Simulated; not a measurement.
# Ba4W2O11Fe2, PBE +U: a self-consistent calculation at fixed positions

Program: an electronic-structure code (development build), plane waves with its own PAW datasets. The cell is a crystal's, with a point defect. It was generated, and needn't be a real material.

## Input

Lengths are in Å, energies in eV and positions fractional. Keys for the starting density, mixing and convergence are left out.

```yaml
crystal:
  lattice:
    - [-3.598426, 8.630323, 3.992559]
    - [4.080768, 0.275015, 3.924871]
    - [4.276446, 4.614502, 0.079337]
  atoms:
    - { symbol: Ba, position: [0.124035, 0.38225, 0.24867] }
    - { symbol: Ba, position: [0.624311, 0.864015, 0.255176] }
    - { symbol: Ba, position: [0.3771, 0.122746, 0.746312] }
    - { symbol: Ba, position: [0.869737, 0.629483, 0.753144] }
    - { symbol: W, position: [0.003279, 0.00418, 0.988833], spin: 1.0 }
    - { symbol: W, position: [0.506164, 0.497602, 0.996605], spin: 1.0 }
    - { symbol: O, position: [0.382456, 0.614948, 0.23427] }
    - { symbol: O, position: [0.119308, 0.879134, 0.226145] }
    - { symbol: O, position: [0.618309, 0.389667, 0.228074] }
    - { symbol: O, position: [0.117549, 0.890249, 0.765314] }
    - { symbol: O, position: [0.613943, 0.386972, 0.769517] }
    - { symbol: O, position: [0.384879, 0.612432, 0.77491] }
    - { symbol: O, position: [0.886898, 0.118896, 0.763931] }
    - { symbol: O, position: [0.118861, 0.3542, 0.765764] }
    - { symbol: O, position: [0.617413, 0.850027, 0.762559] }
    - { symbol: O, position: [0.383565, 0.147857, 0.234867] }
    - { symbol: O, position: [0.882711, 0.65849, 0.230102] }
    - { symbol: Fe, position: [0.24722, 0.750377, 0.501695], spin: 4.0 }
    - { symbol: Fe, position: [0.752475, 0.234219, 0.498288], spin: 4.0 }
kpoints:
  mp_grid: { grid: [2, 4, 4], shift: [0.5, 0.0, 0.5] }
magnetization:
  spin_polarized: true
scf:
  occupations: { method: gaussian, width: 0.012 }
hamiltonian:
  pseudopotentials: { kind: paw }
  xc: pbe
  hubbard:
    sites: [{ species: Fe, l: d, u_eff: 1.37 }]
    projectors: all-electron-ortho-atomic
total_charge: 1
basis:
  ecutwfc: 420
```

## Result

- Free energy: -59794.4814 eV per cell, -3147.0780 eV per atom (its zero depends on the PAW datasets)
- Energy extrapolated to zero smearing: -59794.4814 eV per cell
- Valence electrons: 165
- k-points at the start of the run: 16
- Spin: collinear
- Total spin moment of the cell: about 7.0 μB

Electrons near each atom are the smooth valence density's integral over a sphere (radii in Å: Ba 1.40, W 1.40, O 0.95, Fe 1.40). The spheres may overlap, only waves up to 11 Å⁻¹ are summed, and the values aren't ionic charges. The spin moments are the program's own, from other spheres that don't overlap.

| Atom | Electrons | Spin moment, μB |
|---|---|---|
| Ba 1 | 7.38 | -0.01 |
| Ba 2 | 7.37 | -0.01 |
| Ba 3 | 7.38 | 0.00 |
| Ba 4 | 7.38 | -0.03 |
| W 5 | 13.50 | -0.05 |
| W 6 | 13.80 | 0.01 |
| O 7 | 5.70 | 0.05 |
| O 8 | 5.62 | 0.04 |
| O 9 | 5.67 | 0.03 |
| O 10 | 5.74 | -0.01 |
| O 11 | 5.77 | 0.04 |
| O 12 | 5.66 | 0.04 |
| O 13 | 5.65 | 0.01 |
| O 14 | 5.79 | 0.03 |
| O 15 | 5.82 | 0.05 |
| O 16 | 5.78 | 0.05 |
| O 17 | 5.77 | 0.02 |
| Fe 18 | 15.18 | 3.37 |
| Fe 19 | 15.08 | 3.19 |

Long-wave Fourier components of the smooth valence density, as its integral over the cell times exp(-iG·r), in electrons:

| h k l | d, Å | Re | Im |
|---|---|---|---|
| 1 0 0 | 9.204 | -4.34 | -3.66 |
| 1 0 1 | 5.287 | -4.15 | 4.02 |
| 0 1 1 | 5.051 | 1.55 | 5.29 |
| 1 1 1 | 4.951 | 0.87 | 4.21 |
| 0 0 1 | 4.826 | 0.02 | 6.30 |
| 0 1 0 | 4.707 | -3.15 | 4.16 |
| 2 0 0 | 4.602 | -0.82 | -6.52 |
| 1 -1 0 | 4.556 | 0.53 | -4.42 |
| 2 0 1 | 4.377 | 39.3 | 0.09 |
| 1 -1 -1 | 4.042 | 49.3 | -4.79 |
| 1 1 0 | 3.901 | 39.2 | 0.33 |
| 2 1 1 | 3.893 | -2.56 | 3.41 |
| 1 0 -1 | 3.683 | 2.45 | -4.32 |
| 2 -1 0 | 3.656 | 0.69 | -1.85 |

This state isn't known to be the ground state.
